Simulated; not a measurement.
# PrF11Zr2Pd, r2SCAN +U: a self-consistent calculation at fixed positions

Program: an electronic-structure code (development build), plane waves with its own PAW datasets. The cell is a known structure type with other elements put in, at an estimated volume. It was generated, and needn't be a real material.

## Input

Lengths are in Å, energies in eV and positions fractional. Keys for the starting density, mixing and convergence are left out.

```yaml
crystal:
  lattice:
    - [5.923716, -2.03853, 5.099687]
    - [-0.823864, 5.877003, 0.0]
    - [-2.24573, -2.03853, 5.099687]
  atoms:
    - { symbol: Pr, position: [0.0, 0.0, 0.0] }
    - { symbol: F, position: [0.3479, 0.7396, 0.2608] }
    - { symbol: F, position: [0.6521, 0.2604, 0.7392] }
    - { symbol: F, position: [0.5, 0.5, 0.5] }
    - { symbol: F, position: [0.6985, 0.2033, 0.2204] }
    - { symbol: F, position: [0.3015, 0.7967, 0.7796] }
    - { symbol: Zr, position: [0.2313, 0.4993, 0.5007] }
    - { symbol: Zr, position: [0.7687, 0.5007, 0.4993] }
    - { symbol: Pd, position: [0.5, 0.0, 0.0] }
    - { symbol: F, position: [0.9998, 0.3344, 0.3351] }
    - { symbol: F, position: [0.0002, 0.6656, 0.6649] }
    - { symbol: F, position: [0.3011, 0.2207, 0.2026] }
    - { symbol: F, position: [0.6989, 0.7793, 0.7974] }
    - { symbol: F, position: [0.1098, 0.2662, 0.7336] }
    - { symbol: F, position: [0.8902, 0.7338, 0.2664] }
kpoints:
  mp_grid: { grid: [3, 4, 4], shift: [0.0, 0.0, 0.0] }
magnetization:
  spin_polarized: false
scf:
  occupations: { method: fermi_dirac }
hamiltonian:
  pseudopotentials: { kind: paw }
  xc: r2scan
  hubbard:
    projectors: all-electron-ortho-atomic
    sites:
      - { species: Pd, l: d, u_eff: 2.9 }
      - { species: Pr, l: f, u_eff: 4.2 }
basis:
  ecutwfc: 500
```

## Result

- Free energy: -31247.4748 eV per cell, -2083.1650 eV per atom (its zero depends on the PAW datasets)
- Energy extrapolated to zero smearing: -31247.3329 eV per cell
- Valence electrons: 132
- k-points at the start of the run: 26
- Spin: not polarised

Electrons near each atom are the smooth valence density's integral over a sphere (radii in Å: Pr 1.40, F 0.96, Zr 1.40, Pd 1.40). The spheres may overlap, only waves up to 11 Å⁻¹ are summed, and the values aren't ionic charges.

| Atom | Electrons |
|---|---|
| Pr 1 | 10.29 |
| F 2 | 6.73 |
| F 3 | 6.73 |
| F 4 | 6.75 |
| F 5 | 6.74 |
| F 6 | 6.74 |
| Zr 7 | 10.12 |
| Zr 8 | 10.12 |
| Pd 9 | 17.23 |
| F 10 | 6.80 |
| F 11 | 6.80 |
| F 12 | 6.73 |
| F 13 | 6.73 |
| F 14 | 6.80 |
| F 15 | 6.80 |

Eigenvalues of the Hubbard occupation matrices (for one spin):

- Pr 1 4f: 0.00 0.01 0.01 0.02 0.02 0.17 0.99
- Pd 9 4d: 0.78 0.90 0.99 0.99 0.99

Long-wave Fourier components of the smooth valence density, as its integral over the cell times exp(-iG·r), in electrons:

| h k l | d, Å | Re | Im |
|---|---|---|---|
| 1 0 0 | 7.261 | -3.10 | 0.00 |
| 0 1 0 | 5.457 | -2.04 | 0.00 |
| 0 0 1 | 5.456 | -2.06 | 0.00 |
| 1 -1 0 | 5.100 | -13.0 | 0.00 |
| 1 0 1 | 5.100 | -13.0 | 0.00 |
| 1 -1 1 | 4.696 | -6.08 | 0.00 |
| 0 1 -1 | 4.280 | 57.1 | 0.00 |
| 1 1 0 | 3.873 | -8.42 | 0.00 |
| 1 0 -1 | 3.873 | -8.48 | 0.00 |
| 2 -1 1 | 3.675 | 2.01 | 0.00 |
| 2 0 0 | 3.630 | 3.89 | 0.00 |
| 0 1 1 | 3.541 | 36.2 | 0.00 |
| 2 -1 0 | 3.508 | 39.2 | 0.00 |
| 2 0 1 | 3.508 | 39.1 | 0.00 |

This state isn't known to be the ground state.
